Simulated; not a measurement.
# Ca3Ag3Ge3, a composed functional: a self-consistent calculation at fixed positions

Program: an electronic-structure code (development build), plane waves with its own PAW datasets. The cell is a known structure type with other elements put in, at an estimated volume. It was generated, and needn't be a real material.

## Input

Lengths are in Å, energies in eV and positions fractional. Keys for the starting density, mixing and convergence are left out.

```yaml
crystal:
  lattice:
    - [7.022439, 0.0, 0.0]
    - [-3.511219, 6.081612, 0.0]
    - [0.0, 0.0, 4.149623]
  atoms:
    - { symbol: Ca, position: [0.41674, 0.0, 0.0] }
    - { symbol: Ca, position: [0.58326, 0.58326, 0.0] }
    - { symbol: Ca, position: [0.0, 0.41674, 0.0] }
    - { symbol: Ag, position: [0.75131, 0.0, 0.5] }
    - { symbol: Ag, position: [0.24869, 0.24869, 0.5] }
    - { symbol: Ag, position: [0.0, 0.75131, 0.5] }
    - { symbol: Ge, position: [0.6667, 0.3333, 0.5] }
    - { symbol: Ge, position: [0.3333, 0.6667, 0.5] }
    - { symbol: Ge, position: [0.0, 0.0, 0.0] }
kpoints:
  mp_grid: { grid: [3, 3, 4], shift: [0.0, 0.0, 0.0] }
magnetization:
  spin_polarized: false
scf:
  occupations: { method: fermi_dirac }
  lower_state_search: "off"
hamiltonian:
  pseudopotentials: { kind: paw }
  xc: { exchange: { pbe: 0.18, rpbe: 0.82 }, correlation: lyp }
basis:
  ecutwfc: 420
```

## Result

- Free energy: -41148.0445 eV per cell, -4572.0049 eV per atom (its zero depends on the PAW datasets)
- Energy extrapolated to zero smearing: -41147.9525 eV per cell
- Valence electrons: 129
- k-points at the start of the run: 12
- Spin: not polarised

Electrons near each atom are the smooth valence density's integral over a sphere (radii in Å: Ca 1.40, Ag 1.40, Ge 1.40). The spheres may overlap, only waves up to 11 Å⁻¹ are summed, and the values aren't ionic charges.

| Atom | Electrons |
|---|---|
| Ca 1 | 8.57 |
| Ca 2 | 8.57 |
| Ca 3 | 8.57 |
| Ag 4 | 18.24 |
| Ag 5 | 18.24 |
| Ag 6 | 18.24 |
| Ge 7 | 13.08 |
| Ge 8 | 13.08 |
| Ge 9 | 13.02 |

Long-wave Fourier components of the smooth valence density, as its integral over the cell times exp(-iG·r), in electrons:

| h k l | d, Å | Re | Im |
|---|---|---|---|
| 1 0 0 | 6.082 | 11.1 | 0.00 |
| 0 1 0 | 6.082 | 11.1 | 0.00 |
| 1 -1 0 | 6.082 | 11.1 | 0.00 |
| 0 0 1 | 4.150 | -35.6 | 0.00 |
| 1 1 0 | 3.511 | 10.2 | 15.9 |
| 2 -1 0 | 3.511 | 10.2 | -15.9 |
| 1 -2 0 | 3.511 | 10.2 | 15.9 |
| 1 0 1 | 3.428 | 2.29 | 0.00 |
| 1 0 -1 | 3.428 | 2.29 | 0.00 |
| 0 1 1 | 3.428 | 2.29 | 0.00 |
| 0 1 -1 | 3.428 | 2.29 | 0.00 |
| 1 -1 1 | 3.428 | 2.30 | 0.00 |
| 1 -1 -1 | 3.428 | 2.30 | 0.00 |
| 2 0 0 | 3.041 | -1.49 | 0.00 |

This state isn't known to be the ground state.
